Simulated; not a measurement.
# Lu4Co2B4, LDA: a self-consistent calculation at fixed positions

Program: an electronic-structure code (development build), plane waves with its own PAW datasets. The cell is a known structure type with other elements put in, at an estimated volume. It was generated, and needn't be a real material.

## Input

Lengths are in Å, energies in eV and positions fractional. Keys for the starting density, mixing and convergence are left out.

```yaml
crystal:
  lattice:
    - [0.0, 3.796275, 0.0]
    - [4.745344, -1.898137, 0.0]
    - [-0.372375, 1.898137, -8.003967]
  atoms:
    - { symbol: Lu, position: [0.00122, 0.6746, 0.67216] }
    - { symbol: Lu, position: [0.99878, 0.3254, 0.32784] }
    - { symbol: Co, position: [0.2732, 0.9175, 0.3711] }
    - { symbol: Co, position: [0.7268, 0.0825, 0.6289] }
    - { symbol: B, position: [0.4911, 0.8594, 0.8772] }
    - { symbol: B, position: [0.5089, 0.1406, 0.1228] }
    - { symbol: B, position: [0.3535, 0.272, 0.565] }
    - { symbol: B, position: [0.6465, 0.728, 0.435] }
    - { symbol: Lu, position: [0.18766, 0.26765, 0.89233] }
    - { symbol: Lu, position: [0.81234, 0.73235, 0.10767] }
kpoints:
  mp_grid: { grid: [5, 4, 3], shift: [0.0, 0.0, 0.0] }
magnetization:
  spin_polarized: false
scf:
  occupations: { method: fermi_dirac, width: 0.0827 }
  lower_state_search: "off"
hamiltonian:
  pseudopotentials: { kind: paw }
  xc: lda
basis:
  ecutwfc: 420
```

## Result

- Free energy: -68699.5500 eV per cell, -6869.9550 eV per atom (its zero depends on the PAW datasets)
- Energy extrapolated to zero smearing: -68699.4862 eV per cell
- Valence electrons: 146
- k-points at the start of the run: 31
- Spin: not polarised

Electrons near each atom are the smooth valence density's integral over a sphere (radii in Å: Lu 1.40, Co 1.39, B 1.15). The spheres may overlap, only waves up to 11 Å⁻¹ are summed, and the values aren't ionic charges.

| Atom | Electrons |
|---|---|
| Lu 1 | 23.13 |
| Lu 2 | 23.13 |
| Co 3 | 17.04 |
| Co 4 | 17.04 |
| B 5 | 2.60 |
| B 6 | 2.60 |
| B 7 | 2.67 |
| B 8 | 2.67 |
| Lu 9 | 23.03 |
| Lu 10 | 23.03 |

Long-wave Fourier components of the smooth valence density, as its integral over the cell times exp(-iG·r), in electrons:

| h k l | d, Å | Re | Im |
|---|---|---|---|
| 0 0 1 | 8.004 | -8.93 | 0.00 |
| 0 1 0 | 4.740 | 4.44 | 0.00 |
| 0 1 -1 | 4.164 | -12.8 | 0.00 |
| 0 0 2 | 4.002 | -12.3 | 0.00 |
| 0 1 1 | 3.998 | -6.51 | 0.00 |
| 1 0 0 | 3.454 | 42.0 | 0.00 |
| 1 -1 1 | 3.454 | 42.0 | 0.00 |
| 1 0 1 | 3.429 | -0.73 | 0.00 |
| 1 -1 0 | 3.429 | -0.73 | 0.00 |
| 0 1 -2 | 3.131 | -36.2 | 0.00 |
| 0 1 2 | 2.990 | 48.6 | 0.00 |
| 1 0 -1 | 2.964 | -6.86 | 0.00 |
| 1 -1 2 | 2.964 | -6.86 | 0.00 |
| 1 0 2 | 2.918 | 36.6 | 0.00 |

This state isn't known to be the ground state.
